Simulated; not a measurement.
# Sn2Ir2, r2SCAN: a self-consistent calculation at fixed positions

Program: an electronic-structure code (development build), plane waves with its own PAW datasets. The cell matches entry 1522618 of the Crystallography Open Database, at 0.998 times its volume per atom.

## Input

Lengths are in Å, energies in eV and positions fractional. Keys for the starting density, mixing and convergence are left out.

```yaml
crystal:
  lattice:
    - [3.97713695, 0.0, 0.0]
    - [-1.98856848, 3.44430053, 0.0]
    - [0.0, 0.0, 5.55200325]
  atoms:
    - { symbol: Sn, position: [0.3333, 0.6667, 0.25] }
    - { symbol: Sn, position: [0.6666, 0.3333, 0.75] }
    - { symbol: Ir, position: [0.0, 0.0, 0.0] }
    - { symbol: Ir, position: [0.0, 0.0, 0.5] }
kpoints:
  mp_grid: { grid: [5, 5, 3], shift: [0.0, 0.0, 0.5] }
magnetization:
  spin_polarized: false
scf:
  occupations: { method: fermi_dirac }
  lower_state_search: "off"
hamiltonian:
  pseudopotentials: { kind: paw }
  xc: r2scan
basis:
  ecutwfc: 500
```

## Result

- Free energy: -35975.7376 eV per cell, -8993.9344 eV per atom (its zero depends on the PAW datasets)
- Energy extrapolated to zero smearing: -35975.7097 eV per cell
- Valence electrons: 62
- k-points at the start of the run: 18
- Spin: not polarised

Electrons near each atom are the smooth valence density's integral over a sphere (radii in Å: Sn 1.40, Ir 1.40). The spheres may overlap, only waves up to 11 Å⁻¹ are summed, and the values aren't ionic charges.

| Atom | Electrons |
|---|---|
| Sn 1 | 12.46 |
| Sn 2 | 12.46 |
| Ir 3 | 16.21 |
| Ir 4 | 16.21 |

Long-wave Fourier components of the smooth valence density, as its integral over the cell times exp(-iG·r), in electrons:

| h k l | d, Å | Re | Im |
|---|---|---|---|
| 1 -1 0 | 3.444 | 13.5 | 0.00 |
| 1 0 0 | 3.444 | 13.5 | 0.00 |
| 0 1 0 | 3.444 | 13.5 | 0.00 |
| 1 0 1 | 2.927 | -13.7 | 0.00 |
| 1 0 -1 | 2.927 | 13.7 | 0.00 |
| 1 -1 1 | 2.927 | 13.7 | 0.00 |
| 1 -1 -1 | 2.927 | -13.7 | 0.00 |
| 0 1 1 | 2.927 | 13.7 | 0.00 |
| 0 1 -1 | 2.927 | -13.7 | 0.00 |
| 0 0 2 | 2.776 | 3.26 | 0.00 |
| 1 0 2 | 2.161 | 18.8 | 0.00 |
| 1 0 -2 | 2.161 | 18.8 | 0.00 |
| 1 -1 2 | 2.161 | 18.8 | 0.00 |
| 1 -1 -2 | 2.161 | 18.8 | 0.00 |

This state isn't known to be the ground state.
